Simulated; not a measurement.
# Ba4Cl8, LDA: a self-consistent calculation at fixed positions

Program: an electronic-structure code (development build), plane waves with its own PAW datasets. The cell matches entry 1563113 of the Crystallography Open Database, at 0.971 times its volume per atom.

## Input

Lengths are in Å, energies in eV and positions fractional. Keys for the starting density, mixing and convergence are left out.

```yaml
crystal:
  lattice:
    - [7.803492, 0.0, 0.0]
    - [0.0, 4.690135, 0.0]
    - [0.0, 0.0, 9.342843]
  atoms:
    - { symbol: Ba, position: [0.2495, 0.25, 0.117] }
    - { symbol: Ba, position: [0.2505, 0.75, 0.617] }
    - { symbol: Ba, position: [0.7495, 0.25, 0.383] }
    - { symbol: Ba, position: [0.7505, 0.75, 0.883] }
    - { symbol: Cl, position: [0.1443, 0.25, 0.4293] }
    - { symbol: Cl, position: [0.3557, 0.75, 0.9293] }
    - { symbol: Cl, position: [0.6443, 0.25, 0.0707] }
    - { symbol: Cl, position: [0.8557, 0.75, 0.5707] }
    - { symbol: Cl, position: [0.0295, 0.25, 0.8291] }
    - { symbol: Cl, position: [0.4705, 0.75, 0.3291] }
    - { symbol: Cl, position: [0.5295, 0.25, 0.6709] }
    - { symbol: Cl, position: [0.9705, 0.75, 0.1709] }
kpoints:
  mp_grid: { grid: [3, 4, 2], shift: [0.0, 0.0, 0.5] }
magnetization:
  spin_polarized: false
scf:
  occupations: { method: fermi_dirac }
  lower_state_search: "off"
hamiltonian:
  pseudopotentials: { kind: paw }
  xc: lda
basis:
  ecutwfc: 420
```

## Result

- Free energy: -31502.1503 eV per cell, -2625.1792 eV per atom (its zero depends on the PAW datasets)
- Energy extrapolated to zero smearing: -31502.1503 eV per cell
- Valence electrons: 96
- k-points at the start of the run: 6
- Spin: not polarised

Electrons near each atom are the smooth valence density's integral over a sphere (radii in Å: Ba 1.40, Cl 1.28). The spheres may overlap, only waves up to 11 Å⁻¹ are summed, and the values aren't ionic charges.

| Atom | Electrons |
|---|---|
| Ba 1 | 7.32 |
| Ba 2 | 7.32 |
| Ba 3 | 7.32 |
| Ba 4 | 7.32 |
| Cl 5 | 6.23 |
| Cl 6 | 6.23 |
| Cl 7 | 6.23 |
| Cl 8 | 6.23 |
| Cl 9 | 6.18 |
| Cl 10 | 6.18 |
| Cl 11 | 6.18 |
| Cl 12 | 6.18 |

Long-wave Fourier components of the smooth valence density, as its integral over the cell times exp(-iG·r), in electrons:

| h k l | d, Å | Re | Im |
|---|---|---|---|
| 1 0 1 | 5.989 | -2.05 | 0.00 |
| 1 0 -1 | 5.989 | -2.05 | 0.00 |
| 0 0 2 | 4.671 | 4.34 | 0.00 |
| 0 1 1 | 4.192 | -5.53 | 0.00 |
| 0 1 -1 | 4.192 | 5.53 | 0.00 |
| 1 0 2 | 4.008 | -5.74 | 0.00 |
| 1 0 -2 | 4.008 | 5.74 | 0.00 |
| 2 0 0 | 3.902 | -7.02 | 0.00 |
| 1 1 1 | 3.693 | -2.72 | 0.00 |
| 1 1 -1 | 3.693 | -2.72 | 0.00 |
| 1 -1 1 | 3.693 | 2.72 | 0.00 |
| 1 -1 -1 | 3.693 | 2.72 | 0.00 |
| 2 0 1 | 3.600 | -1.91 | 0.00 |
| 2 0 -1 | 3.600 | 1.91 | 0.00 |

This state isn't known to be the ground state.
